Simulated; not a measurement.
# PrGdPtSi4H6, PBE: a self-consistent calculation at fixed positions

Program: an electronic-structure code (development build), plane waves with its own PAW datasets. The cell is a crystal's, with a point defect. It was generated, and needn't be a real material.

## Input

Lengths are in Å, energies in eV and positions fractional. Keys for the starting density, mixing and convergence are left out.

```yaml
crystal:
  lattice:
    - [3.860191, -0.003867, 0.027025]
    - [-1.933445, 3.302922, -0.011747]
    - [-1.82073, 1.110594, 15.844202]
  atoms:
    - { symbol: Pr, position: [0.424643, 0.563643, 0.306977] }
    - { symbol: Gd, position: [0.508805, 0.396039, 0.69921] }
    - { symbol: Pt, position: [0.000377, 0.030849, 0.993596] }
    - { symbol: Si, position: [0.211477, 2.2e-05, 0.411849] }
    - { symbol: Si, position: [0.919599, 0.213399, 0.597162] }
    - { symbol: Si, position: [0.699862, 0.192778, 0.216667] }
    - { symbol: Si, position: [0.345127, 0.779635, 0.810214] }
    - { symbol: H, position: [0.809331, 0.098996, 0.456939] }
    - { symbol: H, position: [0.205518, 0.896728, 0.537137] }
    - { symbol: H, position: [0.669215, 0.311117, 0.050093] }
    - { symbol: H, position: [0.288667, 0.643435, 0.948807] }
    - { symbol: H, position: [0.075063, 0.948744, 0.14793] }
    - { symbol: H, position: [0.906281, 0.963966, 0.849556] }
kpoints:
  mp_grid: { grid: [5, 6, 2], shift: [0.0, 0.5, 0.5] }
magnetization:
  spin_polarized: false
scf:
  occupations: { method: fermi_dirac }
  lower_state_search: "off"
hamiltonian:
  pseudopotentials: { kind: paw }
  xc: pbe
basis:
  ecutwfc: 420
```

## Result

- Free energy: -31408.8650 eV per cell, -2416.0665 eV per atom (its zero depends on the PAW datasets)
- Energy extrapolated to zero smearing: -31408.3101 eV per cell
- Valence electrons: 71
- k-points at the start of the run: 30
- Spin: not polarised

Electrons near each atom are the smooth valence density's integral over a sphere (radii in Å: Pr 1.40, Gd 1.40, Pt 1.40, Si 1.40, H 0.66). The spheres may overlap, only waves up to 11 Å⁻¹ are summed, and the values aren't ionic charges.

| Atom | Electrons |
|---|---|
| Pr 1 | 10.88 |
| Gd 2 | 16.13 |
| Pt 3 | 16.49 |
| Si 4 | 3.32 |
| Si 5 | 3.11 |
| Si 6 | 3.30 |
| Si 7 | 3.06 |
| H 8 | 0.53 |
| H 9 | 0.52 |
| H 10 | 0.46 |
| H 11 | 0.50 |
| H 12 | 0.45 |
| H 13 | 0.52 |

Long-wave Fourier components of the smooth valence density, as its integral over the cell times exp(-iG·r), in electrons:

| h k l | d, Å | Re | Im |
|---|---|---|---|
| 0 0 1 | 15.856 | 4.68 | 5.60 |
| 0 0 2 | 7.928 | -5.34 | -0.15 |
| 0 0 3 | 5.285 | 30.7 | -1.22 |
| 0 0 4 | 3.964 | 16.8 | 6.52 |
| 1 -1 -1 | 3.324 | -2.14 | -1.77 |
| 1 0 0 | 3.324 | -3.95 | -2.96 |
| 1 -1 0 | 3.308 | 21.6 | 0.15 |
| 0 1 0 | 3.293 | 0.82 | -7.85 |
| 1 0 -1 | 3.291 | 17.3 | 6.06 |
| 0 1 1 | 3.270 | 20.9 | -3.06 |
| 1 0 1 | 3.216 | 13.3 | -3.51 |
| 1 -1 -2 | 3.202 | 9.62 | 4.90 |
| 0 1 -1 | 3.180 | 7.20 | 3.89 |
| 0 0 5 | 3.171 | -1.88 | 1.85 |

This state isn't known to be the ground state.
